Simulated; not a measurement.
# Se7Ti2SZr2, r2SCAN +U: a self-consistent calculation at fixed positions

Program: an electronic-structure code (development build), plane waves with its own PAW datasets. The cell is a crystal's, with a point defect. It was generated, and needn't be a real material.

## Input

Lengths are in Å, energies in eV and positions fractional. Keys for the starting density, mixing and convergence are left out.

```yaml
crystal:
  lattice:
    - [6.293361, -0.0099, -0.023393]
    - [-0.011909, 7.031276, -0.132788]
    - [-0.023777, -0.112195, 6.25517]
  atoms:
    - { symbol: Se, position: [0.261511, 0.999457, 0.34091] }
    - { symbol: Se, position: [0.254022, 0.502775, 0.324538] }
    - { symbol: Se, position: [0.757349, 0.000621, 0.664307] }
    - { symbol: Se, position: [0.764218, 0.498118, 0.659567] }
    - { symbol: Ti, position: [0.015031, 0.995845, 0.993385] }
    - { symbol: Ti, position: [0.99558, 0.485132, 0.002866] }
    - { symbol: S, position: [0.250511, 0.25039, 0.841867] }
    - { symbol: Se, position: [0.253053, 0.745773, 0.831156] }
    - { symbol: Se, position: [0.758639, 0.242196, 0.169079] }
    - { symbol: Se, position: [0.761844, 0.754568, 0.165359] }
    - { symbol: Zr, position: [0.998474, 0.24372, 0.502743] }
    - { symbol: Zr, position: [0.998102, 0.736309, 0.500088] }
kpoints:
  mp_grid: { grid: [3, 3, 3], shift: [0.5, 0.5, 0.0] }
magnetization:
  spin_polarized: false
scf:
  occupations: { method: gaussian, width: 0.0709 }
  lower_state_search: "off"
hamiltonian:
  pseudopotentials: { kind: paw }
  xc: r2scan
  hubbard:
    projectors: all-electron-ortho-atomic
    sites: [{ species: Ti, l: d, u_eff: 4.1 }]
basis:
  ecutwfc: 500
```

## Result

- Free energy: -52660.6469 eV per cell, -4388.3872 eV per atom (its zero depends on the PAW datasets)
- Energy extrapolated to zero smearing: -52660.6469 eV per cell
- Valence electrons: 166
- k-points at the start of the run: 14
- Spin: not polarised

Electrons near each atom are the smooth valence density's integral over a sphere (radii in Å: Se 1.40, Ti 1.40, S 1.32, Zr 1.40). The spheres may overlap, only waves up to 11 Å⁻¹ are summed, and the values aren't ionic charges.

| Atom | Electrons |
|---|---|
| Se 1 | 15.16 |
| Se 2 | 15.20 |
| Se 3 | 15.24 |
| Se 4 | 15.32 |
| Ti 5 | 10.73 |
| Ti 6 | 10.76 |
| S 7 | 5.35 |
| Se 8 | 15.15 |
| Se 9 | 15.20 |
| Se 10 | 15.19 |
| Zr 11 | 10.19 |
| Zr 12 | 10.24 |

Eigenvalues of the Hubbard occupation matrices (for one spin):

- Ti 5 3d: 0.11 0.12 0.13 0.41 0.44
- Ti 6 3d: 0.11 0.12 0.13 0.43 0.43

Long-wave Fourier components of the smooth valence density, as its integral over the cell times exp(-iG·r), in electrons:

| h k l | d, Å | Re | Im |
|---|---|---|---|
| 0 1 0 | 7.028 | 0.33 | 8.93 |
| 1 0 0 | 6.293 | 42.3 | 8.87 |
| 0 0 1 | 6.252 | -4.47 | -8.37 |
| 0 1 -1 | 4.759 | 7.64 | 3.64 |
| 1 -1 0 | 4.696 | -11.2 | 0.96 |
| 1 1 0 | 4.680 | 8.11 | -0.29 |
| 0 1 1 | 4.588 | -7.81 | 4.10 |
| 1 0 -1 | 4.452 | 9.31 | 1.59 |
| 1 0 1 | 4.418 | -5.55 | 4.10 |
| 1 1 -1 | 3.802 | 3.19 | -7.59 |
| 1 -1 1 | 3.789 | -2.15 | -5.57 |
| 1 -1 -1 | 3.721 | -3.13 | 8.59 |
| 1 1 1 | 3.693 | 6.11 | 8.54 |
| 0 2 0 | 3.514 | 10.8 | -1.09 |

This state isn't known to be the ground state.
